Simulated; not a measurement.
# Sr3V2O8, r2SCAN: a self-consistent calculation at fixed positions

Program: an electronic-structure code (development build), plane waves with its own PAW datasets. The cell matches entry 9017488 of the Crystallography Open Database, at 1.000 times its volume per atom.

## Input

Lengths are in Å, energies in eV and positions fractional. Keys for the starting density, mixing and convergence are left out.

```yaml
crystal:
  lattice:
    - [2.8107, 1.62276, 6.6999]
    - [-2.8107, 1.62276, 6.6999]
    - [0.0, -3.24552, 6.6999]
  atoms:
    - { symbol: Sr, position: [0.0, 0.0, 0.0] }
    - { symbol: Sr, position: [0.7975, 0.7975, 0.7975] }
    - { symbol: Sr, position: [0.2025, 0.2025, 0.2025] }
    - { symbol: V, position: [0.5945, 0.5945, 0.5945] }
    - { symbol: V, position: [0.4055, 0.4055, 0.4055] }
    - { symbol: O, position: [0.6749, 0.6749, 0.6749] }
    - { symbol: O, position: [0.3251, 0.3251, 0.3251] }
    - { symbol: O, position: [0.7274, 0.2451, 0.7274] }
    - { symbol: O, position: [0.7274, 0.7274, 0.2451] }
    - { symbol: O, position: [0.2451, 0.7274, 0.7274] }
    - { symbol: O, position: [0.2726, 0.7549, 0.2726] }
    - { symbol: O, position: [0.7549, 0.2726, 0.2726] }
    - { symbol: O, position: [0.2726, 0.2726, 0.7549] }
kpoints:
  mp_grid: { grid: [4, 4, 4], shift: [0.5, 0.5, 0.5] }
magnetization:
  spin_polarized: false
scf:
  occupations: { method: fermi_dirac, width: 0.082 }
  lower_state_search: "off"
hamiltonian:
  pseudopotentials: { kind: paw }
  xc: r2scan
basis:
  ecutwfc: 500
```

## Result

- Free energy: -21067.3249 eV per cell, -1620.5635 eV per atom (its zero depends on the PAW datasets)
- Energy extrapolated to zero smearing: -21067.3249 eV per cell
- Valence electrons: 104
- k-points at the start of the run: 10
- Spin: not polarised

Electrons near each atom are the smooth valence density's integral over a sphere (radii in Å: Sr 1.40, V 1.40, O 0.95). The spheres may overlap, only waves up to 11 Å⁻¹ are summed, and the values aren't ionic charges.

| Atom | Electrons |
|---|---|
| Sr 1 | 7.99 |
| Sr 2 | 8.00 |
| Sr 3 | 8.00 |
| V 4 | 15.83 |
| V 5 | 15.83 |
| O 6 | 5.82 |
| O 7 | 5.82 |
| O 8 | 5.81 |
| O 9 | 5.81 |
| O 10 | 5.81 |
| O 11 | 5.81 |
| O 12 | 5.81 |
| O 13 | 5.81 |

Long-wave Fourier components of the smooth valence density, as its integral over the cell times exp(-iG·r), in electrons:

| h k l | d, Å | Re | Im |
|---|---|---|---|
| 1 1 1 | 6.700 | 0.92 | 0.00 |
| 0 0 1 | 4.731 | -14.0 | 0.00 |
| 0 1 0 | 4.731 | -14.0 | 0.00 |
| 1 0 0 | 4.731 | -14.0 | 0.00 |
| 1 0 1 | 4.381 | 7.84 | 0.00 |
| 1 1 0 | 4.381 | 7.84 | 0.00 |
| 0 1 1 | 4.381 | 7.84 | 0.00 |
| 1 1 2 | 3.497 | -15.0 | 0.00 |
| 1 2 1 | 3.497 | -15.0 | 0.00 |
| 2 1 1 | 3.497 | -15.0 | 0.00 |
| 2 2 2 | 3.350 | -22.8 | 0.00 |
| 2 2 1 | 3.100 | 20.8 | 0.00 |
| 1 2 2 | 3.100 | 20.8 | 0.00 |
| 2 1 2 | 3.100 | 20.8 | 0.00 |

This state isn't known to be the ground state.
